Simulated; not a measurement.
# Pr8, PBE: a self-consistent calculation at fixed positions

Program: an electronic-structure code (development build), plane waves with its own PAW datasets. The cell is strained, with displaced atoms. It was generated, and needn't be a real material.

## Input

Lengths are in Å, energies in eV and positions fractional. Keys for the starting density, mixing and convergence are left out.

```yaml
crystal:
  lattice:
    - [5.679898, 3.260231, 0.117993]
    - [-1.857916, 3.198946, -0.014504]
    - [3.982407, 0.099935, 11.927821]
  atoms:
    - { symbol: Pr, position: [0.98845, 0.002428, 0.001579] }
    - { symbol: Pr, position: [0.498164, 0.501519, 0.995599] }
    - { symbol: Pr, position: [0.246885, 0.728662, 0.495117] }
    - { symbol: Pr, position: [0.748824, 0.221273, 0.498232] }
    - { symbol: Pr, position: [0.295286, 0.371631, 0.749423] }
    - { symbol: Pr, position: [0.796088, 0.861822, 0.749578] }
    - { symbol: Pr, position: [0.217637, 0.113419, 0.249279] }
    - { symbol: Pr, position: [0.708715, 0.625743, 0.251324] }
kpoints:
  mp_grid: { grid: [3, 5, 2], shift: [0.0, 0.5, 0.5] }
magnetization:
  spin_polarized: false
scf:
  occupations: { method: fermi_dirac }
  lower_state_search: "off"
hamiltonian:
  pseudopotentials: { kind: paw }
  xc: pbe
basis:
  ecutwfc: 420
```

## Result

- Free energy: -55471.4939 eV per cell, -6933.9367 eV per atom (its zero depends on the PAW datasets)
- Energy extrapolated to zero smearing: -55469.8859 eV per cell
- Valence electrons: 104
- k-points at the start of the run: 15
- Spin: not polarised

Electrons near each atom are the smooth valence density's integral over a sphere (radii in Å: Pr 1.40). The spheres may overlap, only waves up to 11 Å⁻¹ are summed, and the values aren't ionic charges.

| Atom | Electrons |
|---|---|
| Pr 1 | 10.43 |
| Pr 2 | 10.43 |
| Pr 3 | 10.43 |
| Pr 4 | 10.43 |
| Pr 5 | 10.42 |
| Pr 6 | 10.43 |
| Pr 7 | 10.43 |
| Pr 8 | 10.43 |

Long-wave Fourier components of the smooth valence density, as its integral over the cell times exp(-iG·r), in electrons:

| h k l | d, Å | Re | Im |
|---|---|---|---|
| 0 0 1 | 11.855 | -0.12 | -0.29 |
| 1 0 1 | 6.370 | -0.44 | 0.75 |
| 1 0 0 | 6.251 | -0.42 | 0.50 |
| 0 0 2 | 5.928 | -0.03 | 1.18 |
| 1 0 2 | 5.134 | 0.71 | -0.02 |
| 1 0 -1 | 4.953 | 0.18 | 0.26 |
| 0 0 3 | 3.952 | 0.24 | -0.56 |
| 1 0 3 | 3.909 | -0.50 | -0.62 |
| 1 0 -2 | 3.775 | 0.34 | 1.16 |
| 0 1 -1 | 3.659 | -0.50 | 0.80 |
| 0 1 0 | 3.651 | 0.37 | 0.71 |
| 0 1 -2 | 3.360 | 0.64 | -0.01 |
| 0 1 1 | 3.341 | -0.01 | -0.99 |
| 2 0 1 | 3.273 | 12.6 | 2.42 |

This state isn't known to be the ground state.
